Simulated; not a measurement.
# Zn2Na2As2, r2SCAN: a self-consistent calculation at fixed positions

Program: an electronic-structure code (development build), plane waves with its own PAW datasets. The cell is a known structure type with other elements put in, at an estimated volume. It was generated, and needn't be a real material.

## Input

Lengths are in Å, energies in eV and positions fractional. Keys for the starting density, mixing and convergence are left out.

```yaml
crystal:
  lattice:
    - [4.368781, 0.0, 0.0]
    - [0.0, 4.368781, 0.0]
    - [0.0, 0.0, 7.052094]
  atoms:
    - { symbol: Zn, position: [0.0, 0.0, 0.0] }
    - { symbol: Zn, position: [0.5, 0.5, 0.0] }
    - { symbol: Na, position: [0.5, 0.0, 0.6539] }
    - { symbol: Na, position: [0.0, 0.5, 0.3461] }
    - { symbol: As, position: [0.5, 0.0, 0.2234] }
    - { symbol: As, position: [0.0, 0.5, 0.7766] }
kpoints:
  mp_grid: { grid: [4, 4, 3], shift: [0.5, 0.5, 0.5] }
magnetization:
  spin_polarized: false
scf:
  occupations: { method: fermi_dirac, width: 0.0174 }
  lower_state_search: "off"
hamiltonian:
  pseudopotentials: { kind: paw }
  xc: r2scan
basis:
  ecutwfc: 500
```

## Result

- Free energy: -19360.7776 eV per cell, -3226.7963 eV per atom (its zero depends on the PAW datasets)
- Energy extrapolated to zero smearing: -19360.7776 eV per cell
- Valence electrons: 72
- k-points at the start of the run: 6
- Spin: not polarised

Electrons near each atom are the smooth valence density's integral over a sphere (radii in Å: Zn 1.40, Na 1.40, As 1.40). The spheres may overlap, only waves up to 11 Å⁻¹ are summed, and the values aren't ionic charges.

| Atom | Electrons |
|---|---|
| Zn 1 | 11.12 |
| Zn 2 | 11.12 |
| Na 3 | 8.21 |
| Na 4 | 8.21 |
| As 5 | 14.05 |
| As 6 | 14.05 |

Long-wave Fourier components of the smooth valence density, as its integral over the cell times exp(-iG·r), in electrons:

| h k l | d, Å | Re | Im |
|---|---|---|---|
| 0 0 1 | 7.052 | 17.4 | 0.00 |
| 0 1 1 | 3.714 | 0.00 | -10.8 |
| 0 1 -1 | 3.714 | 0.00 | 10.8 |
| 1 0 1 | 3.714 | 0.00 | 10.8 |
| 1 0 -1 | 3.714 | 0.00 | -10.8 |
| 0 0 2 | 3.526 | -7.89 | 0.00 |
| 1 1 0 | 3.089 | -16.9 | 0.00 |
| 1 -1 0 | 3.089 | -16.9 | 0.00 |
| 1 1 1 | 2.830 | 20.5 | 0.00 |
| 1 1 -1 | 2.830 | 20.5 | 0.00 |
| 1 -1 1 | 2.830 | 20.5 | 0.00 |
| 1 -1 -1 | 2.830 | 20.5 | 0.00 |
| 0 1 2 | 2.744 | 0.00 | -18.1 |
| 0 1 -2 | 2.744 | 0.00 | 18.1 |

This state isn't known to be the ground state.
